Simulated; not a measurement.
# STh, a composed functional: a self-consistent calculation at fixed positions

Program: an electronic-structure code (development build), plane waves with its own PAW datasets. The cell is a known structure type with other elements put in, at an estimated volume. It was generated, and needn't be a real material.

## Input

Lengths are in Å, energies in eV and positions fractional. Keys for the starting density, mixing and convergence are left out.

```yaml
crystal:
  lattice:
    - [0.0, 2.824442, 2.824442]
    - [2.824442, 0.0, 2.824442]
    - [2.824442, 2.824442, 0.0]
  atoms:
    - { symbol: S, position: [0.5, 0.5, 0.5] }
    - { symbol: Th, position: [0.0, 0.0, 0.0] }
kpoints:
  mp_grid: { grid: [6, 6, 6], shift: [0.0, 0.0, 0.0] }
magnetization:
  spin_polarized: false
scf:
  occupations: { method: tetrahedron }
  lower_state_search: "off"
hamiltonian:
  pseudopotentials: { kind: paw }
  xc: { exchange: { slater: 0.44, pbe: 0.56 }, correlation: lda }
basis:
  ecutwfc: 420
```

## Result

- Free energy: -14034.8279 eV per cell, -7017.4139 eV per atom (its zero depends on the PAW datasets)
- Valence electrons: 18
- k-points at the start of the run: 16
- Spin: not polarised

Electrons near each atom are the smooth valence density's integral over a sphere (radii in Å: S 1.32, Th 1.40). The spheres may overlap, only waves up to 11 Å⁻¹ are summed, and the values aren't ionic charges.

| Atom | Electrons |
|---|---|
| S 1 | 5.67 |
| Th 2 | 8.69 |

Long-wave Fourier components of the smooth valence density, as its integral over the cell times exp(-iG·r), in electrons:

| h k l | d, Å | Re | Im |
|---|---|---|---|
| 0 0 1 | 3.261 | 1.48 | 0.00 |
| 0 1 0 | 3.261 | 1.48 | 0.00 |
| 1 0 0 | 3.261 | 1.48 | 0.00 |
| 1 1 1 | 3.261 | 1.48 | 0.00 |
| 0 1 1 | 2.824 | 5.75 | 0.00 |
| 1 0 1 | 2.824 | 5.75 | 0.00 |
| 1 1 0 | 2.824 | 5.75 | 0.00 |
| 0 1 -1 | 1.997 | 1.90 | 0.00 |
| 1 0 -1 | 1.997 | 1.90 | 0.00 |
| 1 1 2 | 1.997 | 1.90 | 0.00 |
| 1 2 1 | 1.997 | 1.90 | 0.00 |
| 1 -1 0 | 1.997 | 1.90 | 0.00 |
| 2 1 1 | 1.997 | 1.90 | 0.00 |
| 0 1 2 | 1.703 | 0.03 | 0.00 |

This state isn't known to be the ground state.
